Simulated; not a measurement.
# Ca2Ti2O6, r2SCAN: a self-consistent calculation at fixed positions

Program: an electronic-structure code (development build), plane waves with its own PAW datasets. The cell matches entry 1011210 of the Crystallography Open Database, at 1.028 times its volume per atom.

## Input

Lengths are in Å, energies in eV and positions fractional. Keys for the starting density, mixing and convergence are left out.

```yaml
crystal:
  lattice:
    - [2.67578043, 2.70807955, -3.8123058]
    - [2.67578043, -2.70807955, 0.0]
    - [2.67578043, 2.70807955, 3.8123058]
  atoms:
    - { symbol: Ca, position: [0.25, 0.5, 0.25] }
    - { symbol: Ca, position: [0.75, 0.5, 0.75] }
    - { symbol: Ti, position: [0.25, 0.0, 0.75] }
    - { symbol: Ti, position: [0.75, 0.0, 0.25] }
    - { symbol: O, position: [0.0, 0.0, 0.0] }
    - { symbol: O, position: [0.5, 0.0, 0.5] }
    - { symbol: O, position: [0.0, 0.0, 0.5] }
    - { symbol: O, position: [0.5, 0.0, 0.0] }
    - { symbol: O, position: [0.25, 0.5, 0.75] }
    - { symbol: O, position: [0.75, 0.5, 0.25] }
kpoints:
  mp_grid: { grid: [4, 5, 4], shift: [0.5, 0.5, 0.5] }
magnetization:
  spin_polarized: false
scf:
  occupations: { method: fermi_dirac }
hamiltonian:
  pseudopotentials: { kind: paw }
  xc: r2scan
basis:
  ecutwfc: 500
```

## Result

- Free energy: -12081.7421 eV per cell, -1208.1742 eV per atom (its zero depends on the PAW datasets)
- Energy extrapolated to zero smearing: -12081.7421 eV per cell
- Valence electrons: 80
- k-points at the start of the run: 26
- Spin: not polarised

Electrons near each atom are the smooth valence density's integral over a sphere (radii in Å: Ca 1.40, Ti 1.40, O 0.95). The spheres may overlap, only waves up to 11 Å⁻¹ are summed, and the values aren't ionic charges.

| Atom | Electrons |
|---|---|
| Ca 1 | 8.35 |
| Ca 2 | 8.35 |
| Ti 3 | 12.51 |
| Ti 4 | 12.51 |
| O 5 | 5.81 |
| O 6 | 5.81 |
| O 7 | 5.81 |
| O 8 | 5.81 |
| O 9 | 5.81 |
| O 10 | 5.81 |

Long-wave Fourier components of the smooth valence density, as the integral over the cell of the density times exp(-iG·r), in electrons:

| h k l | d, Å | Re | Im |
|---|---|---|---|
| 1 0 -1 | 3.812 | -13.8 | 0.00 |
| 0 1 0 | 3.807 | 13.8 | 0.00 |
| 1 0 1 | 3.807 | 13.8 | 0.00 |
| 1 -1 1 | 2.708 | 14.8 | 0.00 |
| 0 0 2 | 2.694 | -14.8 | 0.00 |
| 1 1 -1 | 2.694 | -14.8 | 0.00 |
| 1 -1 -1 | 2.694 | -14.8 | 0.00 |
| 2 0 0 | 2.694 | -14.8 | 0.00 |
| 1 1 1 | 2.676 | 14.7 | 0.00 |
| 0 1 -2 | 2.208 | 18.4 | 0.00 |
| 2 -1 0 | 2.208 | 18.4 | 0.00 |
| 0 1 2 | 2.190 | 18.2 | 0.00 |
| 2 1 0 | 2.190 | 18.2 | 0.00 |
| 2 0 -2 | 1.906 | 32.7 | 0.00 |

This state isn't known to be the ground state.
